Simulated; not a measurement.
# Sm2Hg2, r2SCAN: a self-consistent calculation at fixed positions

Program: an electronic-structure code (development build), plane waves with its own PAW datasets. The cell is a known structure type with other elements put in, at an estimated volume. It was generated, and needn't be a real material.

## Input

Lengths are in Å, energies in eV and positions fractional. Keys for the starting density, mixing and convergence are left out.

```yaml
crystal:
  lattice:
    - [4.93287889, 0.0, 0.0]
    - [0.0, 4.93287889, 0.0]
    - [0.0, 0.0, 4.21591926]
  atoms:
    - { symbol: Sm, position: [0.5, 0.5, 0.0], spin: 5.0 }
    - { symbol: Hg, position: [0.0, 0.5, 0.5] }
    - { symbol: Hg, position: [0.5, 0.0, 0.5] }
    - { symbol: Sm, position: [0.0, 0.0, 0.0], spin: -5.0 }
kpoints:
  mp_grid: { grid: [4, 4, 4], shift: [0.5, 0.5, 0.0] }
magnetization:
  spin_polarized: true
scf:
  occupations: { method: fermi_dirac }
hamiltonian:
  pseudopotentials: { kind: paw }
  xc: r2scan
basis:
  ecutwfc: 500
```

## Result

- Free energy: -44174.2453 eV per cell, -11043.5613 eV per atom (its zero depends on the PAW datasets)
- Energy extrapolated to zero smearing: -44174.1540 eV per cell
- Valence electrons: 72
- k-points at the start of the run: 32 (the crystal's symmetry wasn't imposed)
- Spin: collinear
- Total spin moment of the cell: about 0.0 μB

Electrons near each atom are the smooth valence density's integral over a sphere (radii in Å: Sm 1.40, Hg 1.40). The spheres may overlap, only waves up to 11 Å⁻¹ are summed, and the values aren't ionic charges. The spin moments are the program's own, from other spheres that don't overlap.

| Atom | Electrons | Spin moment, μB |
|---|---|---|
| Sm 1 | 13.77 | 5.69 |
| Hg 2 | 18.72 | 0.00 |
| Hg 3 | 18.72 | 0.00 |
| Sm 4 | 13.77 | -5.69 |

Long-wave Fourier components of the smooth valence density, as the integral over the cell of the density times exp(-iG·r), in electrons:

| h k l | d, Å | Re | Im |
|---|---|---|---|
| 0 0 1 | 4.216 | -8.58 | 0.00 |
| 1 1 0 | 3.488 | -8.28 | 0.00 |
| 1 -1 0 | 3.488 | -8.28 | 0.00 |
| 1 1 1 | 2.688 | 38.1 | 0.00 |
| 1 1 -1 | 2.688 | 38.1 | 0.00 |
| 1 -1 1 | 2.688 | 38.1 | 0.00 |
| 1 -1 -1 | 2.688 | 38.1 | 0.00 |
| 0 2 0 | 2.466 | 34.8 | 0.00 |
| 2 0 0 | 2.466 | 34.8 | 0.00 |
| 0 2 1 | 2.129 | -5.21 | 0.00 |
| 0 2 -1 | 2.129 | -5.21 | 0.00 |
| 2 0 1 | 2.129 | -5.21 | 0.00 |
| 2 0 -1 | 2.129 | -5.21 | 0.00 |
| 0 0 2 | 2.108 | 28.0 | 0.00 |

This state isn't known to be the ground state. An open f shell has many self-consistent states, and a run often ends in a higher one.
